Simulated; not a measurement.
# Ca4Mg8, a composed functional: a self-consistent calculation at fixed positions

Program: an electronic-structure code (development build), plane waves with its own PAW datasets. The cell is a slab in vacuum. It was generated, and needn't be a real material.

## Input

Lengths are in Å, energies in eV and positions fractional. Keys for the starting density, mixing and convergence are left out.

```yaml
crystal:
  lattice:
    - [5.998241, 0.0, 0.0]
    - [2.836084, -5.231141, 0.0]
    - [0.0, 0.0, 25.14432287]
  atoms:
    - { symbol: Ca, position: [0.255992, 0.397808, 0.58559731] }
    - { symbol: Ca, position: [0.693363, 0.658682, 0.38762257] }
    - { symbol: Ca, position: [0.317008, 0.349936, 0.33804848] }
    - { symbol: Ca, position: [0.687814, 0.646773, 0.53241218] }
    - { symbol: Mg, position: [0.955996, 0.072697, 0.55504655] }
    - { symbol: Mg, position: [0.997091, 0.011564, 0.35443301] }
    - { symbol: Mg, position: [0.784645, 0.848834, 0.66195153] }
    - { symbol: Mg, position: [0.606932, 0.190794, 0.44432394] }
    - { symbol: Mg, position: [0.763845, 0.355474, 0.65759107] }
    - { symbol: Mg, position: [0.129868, 0.157541, 0.46019481] }
    - { symbol: Mg, position: [0.309641, 0.866386, 0.65439323] }
    - { symbol: Mg, position: [0.137112, 0.714017, 0.45852419] }
kpoints:
  mp_grid: { grid: [4, 4, 1], shift: [0.5, 0.5, 0.0] }
magnetization:
  spin_polarized: false
scf:
  occupations: { method: cold, width: 0.0546 }
  lower_state_search: "off"
hamiltonian:
  pseudopotentials: { kind: paw }
  xc: { exchange: { pbe: 0.65, b88: 0.35 }, correlation: pbe }
efield:
  axis: 3
  dipole_correction: true
basis:
  ecutwfc: 420
```

## Result

- Free energy: -22668.1375 eV per cell, -1889.0115 eV per atom (its zero depends on the PAW datasets)
- Energy extrapolated to zero smearing: -22668.1384 eV per cell
- Valence electrons: 120
- k-points at the start of the run: 8
- Spin: not polarised

Electrons near each atom are the smooth valence density's integral over a sphere (radii in Å: Ca 1.40, Mg 1.40). The spheres may overlap, only waves up to 11 Å⁻¹ are summed, and the values aren't ionic charges.

| Atom | Electrons |
|---|---|
| Ca 1 | 8.39 |
| Ca 2 | 8.40 |
| Ca 3 | 8.37 |
| Ca 4 | 8.42 |
| Mg 5 | 8.96 |
| Mg 6 | 8.86 |
| Mg 7 | 8.85 |
| Mg 8 | 8.95 |
| Mg 9 | 8.87 |
| Mg 10 | 9.01 |
| Mg 11 | 8.86 |
| Mg 12 | 8.97 |

Long-wave Fourier components of the smooth valence density, as its integral over the cell times exp(-iG·r), in electrons:

| h k l | d, Å | Re | Im |
|---|---|---|---|
| 0 0 1 | 25.144 | -91.1 | 4.26 |
| 0 0 2 | 12.572 | 28.3 | -1.87 |
| 0 0 3 | 8.381 | 20.0 | -6.57 |
| 0 0 4 | 6.286 | -25.4 | 13.6 |
| 1 0 0 | 5.273 | 12.2 | 3.71 |
| 0 1 0 | 5.231 | 8.03 | -2.88 |
| 1 0 1 | 5.161 | -19.1 | -3.12 |
| 1 0 -1 | 5.161 | -2.25 | -0.34 |
| 1 1 0 | 5.133 | 10.3 | -2.30 |
| 0 1 1 | 5.122 | -12.6 | 4.07 |
| 0 1 -1 | 5.122 | 1.38 | 2.13 |
| 1 1 1 | 5.029 | 0.10 | 2.98 |
| 1 1 -1 | 5.029 | -16.1 | 0.87 |
| 0 0 5 | 5.029 | 0.32 | -12.6 |

This state isn't known to be the ground state.
